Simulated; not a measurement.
# AgNMn3, PBEsol: a self-consistent calculation at fixed positions

Program: an electronic-structure code (development build), plane waves with its own PAW datasets. The cell is strained, with displaced atoms. It was generated, and needn't be a real material.

## Input

Lengths are in Å, energies in eV and positions fractional. Keys for the starting density, mixing and convergence are left out.

```yaml
crystal:
  lattice:
    - [4.135232, 0.012398, -0.057153]
    - [0.012398, 4.056445, 0.040503]
    - [-0.057153, 0.040503, 3.792227]
  atoms:
    - { symbol: Ag, position: [0.00248, 0.970539, 0.031032] }
    - { symbol: "N", position: [0.518893, 0.466948, 0.499906] }
    - { symbol: Mn, position: [0.003639, 0.549221, 0.481034], spin: 4.5, spin_axis: [1.0, 0.0, 0.0] }
    - { symbol: Mn, position: [0.543611, 0.974195, 0.548621], spin: 4.5, spin_axis: [-0.5, 0.86602, 0.0] }
    - { symbol: Mn, position: [0.511662, 0.483244, 0.998778], spin: 4.5, spin_axis: [-0.49999, -0.86603, 0.0] }
kpoints:
  mp_grid: { grid: [4, 5, 5], shift: [0.0, 0.5, 0.5] }
magnetization:
  noncollinear: true
  spin_orbit: false
scf:
  occupations: { method: fermi_dirac }
hamiltonian:
  pseudopotentials: { kind: paw }
  xc: pbesol
basis:
  ecutwfc: 420
```

## Result

- Free energy: -19506.8420 eV per cell, -3901.3684 eV per atom (its zero depends on the PAW datasets)
- Energy extrapolated to zero smearing: -19506.7768 eV per cell
- Valence electrons: 69
- k-points at the start of the run: 51
- Spin: spinor wavefunctions
- Total spin moment of the cell: about (0.4, 0.3, 0.0) μB

Electrons near each atom are the smooth valence density's integral over a sphere (radii in Å: Ag 1.40, N 1.02, Mn 1.40). The spheres may overlap, only waves up to 11 Å⁻¹ are summed, and the values aren't ionic charges. The spin moments are the program's own, under a smooth weight round each atom that overlaps its neighbours', so an atom can show some of a neighbour's spin and they needn't add up to the total.

| Atom | Electrons | Spin moment (x, y, z), μB |
|---|---|---|
| Ag 1 | 18.31 | 0.05, 0.02, 0.00 |
| N 2 | 5.07 | -0.07, -0.08, 0.00 |
| Mn 3 | 14.64 | 2.94, 0.02, 0.00 |
| Mn 4 | 14.68 | -1.36, 2.45, 0.00 |
| Mn 5 | 15.01 | -1.24, -2.19, 0.00 |

Long-wave Fourier components of the smooth valence density, as its integral over the cell times exp(-iG·r), in electrons:

| h k l | d, Å | Re | Im |
|---|---|---|---|
| 1 0 0 | 4.134 | -0.53 | 4.16 |
| 0 1 0 | 4.056 | -0.71 | 6.32 |
| 0 0 1 | 3.791 | -0.64 | -0.59 |
| 1 1 0 | 2.905 | 5.80 | 7.17 |
| 1 -1 0 | 2.886 | 6.16 | -3.89 |
| 1 0 -1 | 2.835 | 5.13 | 4.32 |
| 0 1 1 | 2.799 | 5.05 | -1.03 |
| 1 0 1 | 2.754 | 3.24 | -8.54 |
| 0 1 -1 | 2.741 | 4.33 | -4.44 |
| 1 -1 -1 | 2.336 | 33.1 | -0.49 |
| 1 1 -1 | 2.312 | 31.3 | 1.42 |
| 1 1 1 | 2.299 | 32.0 | -5.41 |
| 1 -1 1 | 2.258 | 28.7 | -6.69 |
| 2 0 0 | 2.067 | 32.8 | -6.28 |

This state isn't known to be the ground state.
